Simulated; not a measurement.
# Hg2Li2Pb2, PBE: a self-consistent calculation at fixed positions

Program: an electronic-structure code (development build), plane waves with its own PAW datasets. The cell is a known structure type with other elements put in, at an estimated volume. It was generated, and needn't be a real material.

## Input

Lengths are in Å, energies in eV and positions fractional. Keys for the starting density, mixing and convergence are left out.

```yaml
crystal:
  lattice:
    - [4.628993, 0.0, 0.0]
    - [-2.314496, 4.008827, 0.0]
    - [0.0, 0.0, 6.94679]
  atoms:
    - { symbol: Hg, position: [0.3333, 0.6667, 0.25] }
    - { symbol: Hg, position: [0.6666, 0.3333, 0.75] }
    - { symbol: Li, position: [0.0, 0.0, 0.0] }
    - { symbol: Li, position: [0.0, 0.0, 0.5] }
    - { symbol: Pb, position: [0.3333, 0.6667, 0.75] }
    - { symbol: Pb, position: [0.6666, 0.3333, 0.25] }
kpoints:
  mp_grid: { grid: [5, 5, 3], shift: [0.0, 0.0, 0.0] }
magnetization:
  spin_polarized: false
scf:
  occupations: { method: fermi_dirac }
  lower_state_search: "off"
hamiltonian:
  pseudopotentials: { kind: paw }
  xc: pbe
basis:
  ecutwfc: 420
```

## Result

- Free energy: -51848.5639 eV per cell, -8641.4273 eV per atom (its zero depends on the PAW datasets)
- Energy extrapolated to zero smearing: -51848.5313 eV per cell
- Valence electrons: 74
- k-points at the start of the run: 18
- Spin: not polarised

Electrons near each atom are the smooth valence density's integral over a sphere (radii in Å: Hg 1.40, Li 1.40, Pb 1.40). The spheres may overlap, only waves up to 11 Å⁻¹ are summed, and the values aren't ionic charges.

| Atom | Electrons |
|---|---|
| Hg 1 | 18.80 |
| Hg 2 | 18.80 |
| Li 3 | 2.50 |
| Li 4 | 2.50 |
| Pb 5 | 12.24 |
| Pb 6 | 12.24 |

Long-wave Fourier components of the smooth valence density, as its integral over the cell times exp(-iG·r), in electrons:

| h k l | d, Å | Re | Im |
|---|---|---|---|
| 0 1 0 | 4.009 | -20.6 | 0.00 |
| 1 -1 0 | 4.009 | -20.6 | -0.01 |
| 1 0 0 | 4.009 | -20.6 | -0.01 |
| 0 0 2 | 3.473 | -41.1 | 0.00 |
| 0 1 1 | 3.472 | 9.24 | 0.00 |
| 0 1 -1 | 3.472 | -9.24 | 0.00 |
| 1 0 1 | 3.472 | -9.24 | 0.00 |
| 1 0 -1 | 3.472 | 9.24 | 0.00 |
| 1 -1 1 | 3.472 | 9.24 | 0.00 |
| 1 -1 -1 | 3.472 | -9.24 | 0.00 |
| 0 1 2 | 2.625 | 20.8 | 0.00 |
| 0 1 -2 | 2.625 | 20.8 | 0.00 |
| 1 0 2 | 2.625 | 20.8 | 0.01 |
| 1 0 -2 | 2.625 | 20.8 | 0.01 |

This state isn't known to be the ground state.
